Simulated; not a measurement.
# Ag2Mg4Te8, a composed functional: a self-consistent calculation at fixed positions

Program: an electronic-structure code (development build), plane waves with its own PAW datasets. The cell is a known structure type with other elements put in, at an estimated volume. It was generated, and needn't be a real material.

## Input

Lengths are in Å, energies in eV and positions fractional. Keys for the starting density, mixing and convergence are left out.

```yaml
crystal:
  lattice:
    - [0.0, 5.751431, 5.751431]
    - [5.751431, 0.0, 5.751431]
    - [5.751431, 5.751431, 0.0]
  atoms:
    - { symbol: Ag, position: [0.125, 0.125, 0.125] }
    - { symbol: Ag, position: [0.875, 0.875, 0.875] }
    - { symbol: Mg, position: [0.5, 0.5, 0.5] }
    - { symbol: Mg, position: [0.0, 0.5, 0.5] }
    - { symbol: Mg, position: [0.5, 0.5, 0.0] }
    - { symbol: Mg, position: [0.5, 0.0, 0.5] }
    - { symbol: Te, position: [0.262, 0.262, 0.262] }
    - { symbol: Te, position: [0.286, 0.738, 0.738] }
    - { symbol: Te, position: [0.262, 0.262, 0.714] }
    - { symbol: Te, position: [0.738, 0.286, 0.738] }
    - { symbol: Te, position: [0.714, 0.262, 0.262] }
    - { symbol: Te, position: [0.738, 0.738, 0.738] }
    - { symbol: Te, position: [0.262, 0.714, 0.262] }
    - { symbol: Te, position: [0.738, 0.738, 0.286] }
kpoints:
  mp_grid: { grid: [3, 3, 3], shift: [0.0, 0.0, 0.0] }
magnetization:
  spin_polarized: false
scf:
  occupations: { method: fermi_dirac }
  lower_state_search: "off"
hamiltonian:
  pseudopotentials: { kind: paw }
  xc: { exchange: { b88: 0.14, slater: 0.86 }, correlation: lda }
basis:
  ecutwfc: 420
```

## Result

- Free energy: -77482.6119 eV per cell, -5534.4723 eV per atom (its zero depends on the PAW datasets)
- Energy extrapolated to zero smearing: -77482.4373 eV per cell
- Valence electrons: 206
- k-points at the start of the run: 4
- Spin: not polarised

Electrons near each atom are the smooth valence density's integral over a sphere (radii in Å: Ag 1.40, Mg 1.40, Te 1.40). The spheres may overlap, only waves up to 11 Å⁻¹ are summed, and the values aren't ionic charges.

| Atom | Electrons |
|---|---|
| Ag 1 | 18.07 |
| Ag 2 | 18.07 |
| Mg 3 | 9.21 |
| Mg 4 | 9.21 |
| Mg 5 | 9.21 |
| Mg 6 | 9.21 |
| Te 7 | 14.18 |
| Te 8 | 14.18 |
| Te 9 | 14.18 |
| Te 10 | 14.18 |
| Te 11 | 14.18 |
| Te 12 | 14.18 |
| Te 13 | 14.18 |
| Te 14 | 14.18 |

Long-wave Fourier components of the smooth valence density, as its integral over the cell times exp(-iG·r), in electrons:

| h k l | d, Å | Re | Im |
|---|---|---|---|
| 0 0 1 | 6.641 | -6.32 | 0.00 |
| 0 1 0 | 6.641 | -6.32 | 0.00 |
| 1 0 0 | 6.641 | -6.32 | 0.00 |
| 1 1 1 | 6.641 | 6.32 | 0.00 |
| 0 1 -1 | 4.067 | 32.0 | 0.00 |
| 1 0 -1 | 4.067 | 32.0 | 0.00 |
| 1 1 2 | 4.067 | -32.0 | 0.00 |
| 1 2 1 | 4.067 | -32.0 | 0.00 |
| 1 -1 0 | 4.067 | 32.0 | 0.00 |
| 2 1 1 | 4.067 | -32.0 | 0.00 |
| 0 1 2 | 3.468 | -31.3 | 0.00 |
| 0 2 1 | 3.468 | -31.3 | 0.00 |
| 1 0 2 | 3.468 | -31.3 | 0.00 |
| 1 1 -1 | 3.468 | 31.3 | 0.00 |

This state isn't known to be the ground state.
